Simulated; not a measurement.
# Ba3Cr2O8, a composed functional: a self-consistent calculation at fixed positions

Program: an electronic-structure code (development build), plane waves with its own PAW datasets. The cell is strained, with displaced atoms. It was generated, and needn't be a real material.

## Input

Lengths are in Å, energies in eV and positions fractional. Keys for the starting density, mixing and convergence are left out.

```yaml
crystal:
  lattice:
    - [5.621775, 0.112413, 0.021368]
    - [-2.713535, 5.031823, 0.041085]
    - [-2.751919, 1.713986, 7.142422]
  atoms:
    - { symbol: Ba, position: [0.00766, 0.996716, 0.991329] }
    - { symbol: Ba, position: [0.206393, 0.780131, 0.624008] }
    - { symbol: Ba, position: [0.801938, 0.204706, 0.386402] }
    - { symbol: Cr, position: [0.390783, 0.595097, 0.222147] }
    - { symbol: Cr, position: [0.593436, 0.391386, 0.785111] }
    - { symbol: O, position: [0.719913, 0.287367, 0.678156] }
    - { symbol: O, position: [0.718017, 0.770737, 0.69466] }
    - { symbol: O, position: [0.236863, 0.255938, 0.694186] }
    - { symbol: O, position: [0.267848, 0.720492, 0.29828] }
    - { symbol: O, position: [0.754514, 0.71988, 0.296857] }
    - { symbol: O, position: [0.287453, 0.244291, 0.296379] }
    - { symbol: O, position: [0.324639, 0.690477, 0.991031] }
    - { symbol: O, position: [0.673406, 0.317344, 0.021086] }
kpoints:
  mp_grid: { grid: [4, 4, 3], shift: [0.5, 0.0, 0.5] }
magnetization:
  spin_polarized: false
scf:
  occupations: { method: methfessel_paxton, width: 0.1115 }
  lower_state_search: "off"
hamiltonian:
  pseudopotentials: { kind: paw }
  xc: { exchange: b88, correlation: lda }
basis:
  ecutwfc: 420
```

## Result

- Free energy: -29555.9269 eV per cell, -2273.5328 eV per atom (its zero depends on the PAW datasets)
- Energy extrapolated to zero smearing: -29555.9254 eV per cell
- Valence electrons: 106
- k-points at the start of the run: 24
- Spin: not polarised

Electrons near each atom are the smooth valence density's integral over a sphere (radii in Å: Ba 1.40, Cr 1.40, O 0.95). The spheres may overlap, only waves up to 11 Å⁻¹ are summed, and the values aren't ionic charges.

| Atom | Electrons |
|---|---|
| Ba 1 | 7.38 |
| Ba 2 | 7.39 |
| Ba 3 | 7.41 |
| Cr 4 | 16.60 |
| Cr 5 | 15.70 |
| O 6 | 5.77 |
| O 7 | 5.65 |
| O 8 | 5.70 |
| O 9 | 5.89 |
| O 10 | 5.67 |
| O 11 | 5.70 |
| O 12 | 5.75 |
| O 13 | 5.72 |

Long-wave Fourier components of the smooth valence density, as its integral over the cell times exp(-iG·r), in electrons:

| h k l | d, Å | Re | Im |
|---|---|---|---|
| 0 0 1 | 7.135 | 1.19 | -0.22 |
| 0 1 0 | 4.924 | -16.1 | -0.52 |
| 1 0 0 | 4.887 | -17.0 | -1.24 |
| 1 -1 -1 | 4.723 | -18.4 | -1.82 |
| 0 1 1 | 4.629 | 11.2 | 2.65 |
| 1 0 -1 | 4.503 | 10.2 | -1.09 |
| 1 -1 0 | 4.403 | 6.46 | -0.70 |
| 1 0 1 | 3.683 | -18.1 | -1.10 |
| 0 1 -1 | 3.649 | -17.1 | -1.13 |
| 1 -1 -2 | 3.595 | -18.4 | -1.64 |
| 0 0 2 | 3.567 | -26.9 | -1.48 |
| 0 1 2 | 3.308 | 21.1 | -0.33 |
| 1 0 -2 | 3.226 | 20.4 | 1.65 |
| 1 -1 1 | 3.200 | 20.1 | -0.48 |

This state isn't known to be the ground state.
